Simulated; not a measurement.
# Li8Cl7S, PBE: a self-consistent calculation at fixed positions

Program: an electronic-structure code (development build), plane waves with its own PAW datasets. The cell is a crystal's, with a point defect. It was generated, and needn't be a real material.

## Input

Lengths are in Å, energies in eV and positions fractional. Keys for the starting density, mixing and convergence are left out.

```yaml
crystal:
  lattice:
    - [0.0, 5.10690052, 5.10690052]
    - [5.10690052, 0.0, 5.10690052]
    - [5.10690052, 5.10690052, 0.0]
  atoms:
    - { symbol: Li, position: [0.0, 0.0, 0.0] }
    - { symbol: Li, position: [0.0, 0.0, 0.5] }
    - { symbol: Li, position: [0.0, 0.5, 0.0] }
    - { symbol: Li, position: [0.0, 0.5, 0.5] }
    - { symbol: Li, position: [0.5, 0.0, 0.0] }
    - { symbol: Li, position: [0.5, 0.0, 0.5] }
    - { symbol: Li, position: [0.5, 0.5, 0.0] }
    - { symbol: Li, position: [0.5, 0.5, 0.5] }
    - { symbol: Cl, position: [0.25, 0.25, 0.25] }
    - { symbol: Cl, position: [0.25, 0.25, 0.75] }
    - { symbol: Cl, position: [0.25, 0.75, 0.25] }
    - { symbol: Cl, position: [0.25, 0.75, 0.75] }
    - { symbol: Cl, position: [0.75, 0.25, 0.25] }
    - { symbol: Cl, position: [0.75, 0.25, 0.75] }
    - { symbol: Cl, position: [0.75, 0.75, 0.25] }
    - { symbol: S, position: [0.75, 0.75, 0.75], spin: 1.0 }
kpoints:
  mp_grid: { grid: [3, 3, 3], shift: [0.0, 0.0, 0.0] }
magnetization:
  spin_polarized: true
scf:
  occupations: { method: gaussian, width: 0.0234 }
hamiltonian:
  pseudopotentials: { kind: paw }
  xc: pbe
basis:
  ecutwfc: 420
```

## Result

- Free energy: -10122.0297 eV per cell, -632.6269 eV per atom (its zero depends on the PAW datasets)
- Energy extrapolated to zero smearing: -10122.0274 eV per cell
- Valence electrons: 79
- k-points at the start of the run: 4
- Spin: collinear
- Total spin moment of the cell: about 1.0 μB

Electrons near each atom are the smooth valence density's integral over a sphere (radii in Å: Li 1.40, Cl 1.28, S 1.32). The spheres may overlap, only waves up to 11 Å⁻¹ are summed, and the values aren't ionic charges. The spin moments are the program's own, from other spheres that don't overlap.

| Atom | Electrons | Spin moment, μB |
|---|---|---|
| Li 1 | 2.67 | 0.00 |
| Li 2 | 2.70 | 0.01 |
| Li 3 | 2.70 | 0.01 |
| Li 4 | 2.70 | 0.01 |
| Li 5 | 2.70 | 0.01 |
| Li 6 | 2.70 | 0.01 |
| Li 7 | 2.70 | 0.01 |
| Li 8 | 2.67 | 0.00 |
| Cl 9 | 6.28 | 0.00 |
| Cl 10 | 6.26 | 0.03 |
| Cl 11 | 6.26 | 0.03 |
| Cl 12 | 6.26 | 0.03 |
| Cl 13 | 6.26 | 0.03 |
| Cl 14 | 6.26 | 0.03 |
| Cl 15 | 6.26 | 0.03 |
| S 16 | 5.17 | 0.54 |

Long-wave Fourier components of the smooth valence density, as its integral over the cell times exp(-iG·r), in electrons:

| h k l | d, Å | Re | Im |
|---|---|---|---|
| 0 0 1 | 5.897 | 0.00 | -0.97 |
| 0 1 0 | 5.897 | 0.00 | -0.97 |
| 1 0 0 | 5.897 | 0.00 | -0.97 |
| 1 1 1 | 5.897 | 0.00 | 0.97 |
| 0 1 1 | 5.107 | 0.96 | 0.00 |
| 1 0 1 | 5.107 | 0.96 | 0.00 |
| 1 1 0 | 5.107 | 0.96 | 0.00 |
| 1 2 1 | 3.611 | -0.97 | 0.00 |
| 2 1 1 | 3.611 | -0.97 | 0.00 |
| 0 1 -1 | 3.611 | -0.97 | 0.00 |
| 1 0 -1 | 3.611 | -0.97 | 0.00 |
| 1 1 2 | 3.611 | -0.97 | 0.00 |
| 1 -1 0 | 3.611 | -0.97 | 0.00 |
| 0 1 2 | 3.080 | 0.00 | 0.94 |

This state isn't known to be the ground state.
